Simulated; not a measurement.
# Cs2Fe4Sb4, PBE: a self-consistent calculation at fixed positions

Program: an electronic-structure code (development build), plane waves with its own PAW datasets. The cell is disordered. It was generated, and needn't be a real material.

## Input

Lengths are in Å, energies in eV and positions fractional. Keys for the starting density, mixing and convergence are left out.

```yaml
crystal:
  lattice:
    - [6.271166, 0.133871, 0.744087]
    - [0.948087, 7.271238, 0.607588]
    - [0.1798, 0.408721, 5.658251]
  atoms:
    - { symbol: Cs, position: [0.990211, 0.67596, 0.667284] }
    - { symbol: Cs, position: [0.586431, 0.143853, 0.254032] }
    - { symbol: Fe, position: [0.471663, 0.794491, 0.715325] }
    - { symbol: Fe, position: [0.254964, 0.672095, 0.11877] }
    - { symbol: Fe, position: [0.103233, 0.289677, 0.473449] }
    - { symbol: Fe, position: [0.135635, 0.320388, 0.019477] }
    - { symbol: Sb, position: [0.123168, 0.997841, 0.260468] }
    - { symbol: Sb, position: [0.597639, 0.457265, 0.599229] }
    - { symbol: Sb, position: [0.983459, 0.068671, 0.839895] }
    - { symbol: Sb, position: [0.661718, 0.670811, 0.172686] }
kpoints:
  mp_grid: { grid: [3, 3, 3], shift: [0.0, 0.5, 0.0] }
magnetization:
  spin_polarized: false
scf:
  occupations: { method: fermi_dirac }
  lower_state_search: "off"
hamiltonian:
  pseudopotentials: { kind: paw }
  xc: pbe
basis:
  ecutwfc: 420
```

## Result

- Free energy: -55189.2593 eV per cell, -5518.9259 eV per atom (its zero depends on the PAW datasets)
- Energy extrapolated to zero smearing: -55188.8674 eV per cell
- Valence electrons: 142
- k-points at the start of the run: 14
- Spin: not polarised

Electrons near each atom are the smooth valence density's integral over a sphere (radii in Å: Cs 1.40, Fe 1.40, Sb 1.40). The spheres may overlap, only waves up to 11 Å⁻¹ are summed, and the values aren't ionic charges.

| Atom | Electrons |
|---|---|
| Cs 1 | 6.81 |
| Cs 2 | 6.77 |
| Fe 3 | 15.22 |
| Fe 4 | 15.32 |
| Fe 5 | 15.41 |
| Fe 6 | 15.40 |
| Sb 7 | 13.32 |
| Sb 8 | 13.10 |
| Sb 9 | 13.26 |
| Sb 10 | 13.11 |

Long-wave Fourier components of the smooth valence density, as its integral over the cell times exp(-iG·r), in electrons:

| h k l | d, Å | Re | Im |
|---|---|---|---|
| 0 1 0 | 7.196 | -5.57 | 3.13 |
| 1 0 0 | 6.185 | 12.2 | -22.5 |
| 0 0 1 | 5.558 | 5.85 | -6.43 |
| 1 1 0 | 5.048 | 8.67 | -36.3 |
| 0 1 1 | 4.723 | 2.78 | 8.72 |
| 1 0 1 | 4.427 | -2.66 | -16.6 |
| 1 -1 0 | 4.400 | 22.6 | 26.7 |
| 1 1 1 | 4.178 | 7.14 | 10.9 |
| 0 1 -1 | 4.134 | 5.50 | 9.01 |
| 1 0 -1 | 3.893 | 19.1 | -4.88 |
| 0 2 0 | 3.598 | -20.2 | -6.13 |
| 1 -1 1 | 3.463 | -10.1 | 11.7 |
| 1 -1 -1 | 3.437 | 5.78 | 15.5 |
| 1 1 -1 | 3.411 | -3.40 | 2.84 |

This state isn't known to be the ground state.
